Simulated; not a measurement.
# CoO3Sr, PBE +U: a self-consistent calculation at fixed positions

Program: an electronic-structure code (development build), plane waves with its own PAW datasets. The cell is a known structure type with other elements put in, at an estimated volume. It was generated, and needn't be a real material.

## Input

Lengths are in Å, energies in eV and positions fractional. Keys for the starting density, mixing and convergence are left out.

```yaml
crystal:
  lattice:
    - [3.90213557, 0.0, 0.0]
    - [0.0, 3.90213557, 0.0]
    - [0.0, 0.0, 3.90213557]
  atoms:
    - { symbol: Co, position: [0.0, 0.0, 0.0], spin: 5.0 }
    - { symbol: O, position: [0.5, 0.0, 0.0] }
    - { symbol: O, position: [0.0, 0.5, 0.0] }
    - { symbol: O, position: [0.0, 0.0, 0.5] }
    - { symbol: Sr, position: [0.5, 0.5, 0.5] }
kpoints:
  mp_grid: { grid: [5, 5, 5], shift: [0.0, 0.0, 0.0] }
magnetization:
  spin_polarized: true
scf:
  occupations: { method: fermi_dirac }
hamiltonian:
  pseudopotentials: { kind: paw }
  xc: pbe
  hubbard:
    projectors: all-electron-ortho-atomic
    sites: [{ species: Co, l: d, u_eff: 5.85 }]
basis:
  ecutwfc: 420
```

## Result

- Free energy: -10370.4127 eV per cell, -2074.0825 eV per atom (its zero depends on the PAW datasets)
- Energy extrapolated to zero smearing: -10370.3759 eV per cell
- Valence electrons: 45
- k-points at the start of the run: 63 (the crystal's symmetry wasn't imposed)
- Spin: collinear
- Total spin moment of the cell: about 1.0 μB

Electrons near each atom are the smooth valence density's integral over a sphere (radii in Å: Co 1.39, O 0.95, Sr 1.40). The spheres may overlap, only waves up to 11 Å⁻¹ are summed, and the values aren't ionic charges. The spin moments are the program's own, from other spheres that don't overlap.

| Atom | Electrons | Spin moment, μB |
|---|---|---|
| Co 1 | 17.33 | 2.04 |
| O 2 | 5.60 | -0.36 |
| O 3 | 5.60 | -0.36 |
| O 4 | 5.60 | -0.36 |
| Sr 5 | 8.04 | 0.01 |

Eigenvalues of the Hubbard occupation matrices (spin up; spin down):

- Co 1 3d: 0.83 0.83 1.00 1.00 1.00; 0.09 0.19 0.19 1.00 1.00

Long-wave Fourier components of the smooth valence density, as its integral over the cell times exp(-iG·r), in electrons:

| h k l | d, Å | Re | Im |
|---|---|---|---|
| 0 0 1 | 3.902 | 12.8 | 0.00 |
| 0 1 0 | 3.902 | 12.8 | 0.00 |
| 1 0 0 | 3.902 | 12.8 | 0.00 |
| 0 1 1 | 2.759 | 11.7 | 0.00 |
| 0 1 -1 | 2.759 | 11.8 | 0.00 |
| 1 0 1 | 2.759 | 11.8 | 0.00 |
| 1 0 -1 | 2.759 | 11.7 | 0.00 |
| 1 1 0 | 2.759 | 11.7 | 0.00 |
| 1 -1 0 | 2.759 | 11.8 | 0.00 |
| 1 1 1 | 2.253 | -3.01 | 0.00 |
| 1 1 -1 | 2.253 | -3.01 | 0.00 |
| 1 -1 1 | 2.253 | -2.95 | 0.00 |
| 1 -1 -1 | 2.253 | -3.01 | 0.00 |
| 0 0 2 | 1.951 | 20.1 | 0.00 |

This state isn't known to be the ground state.
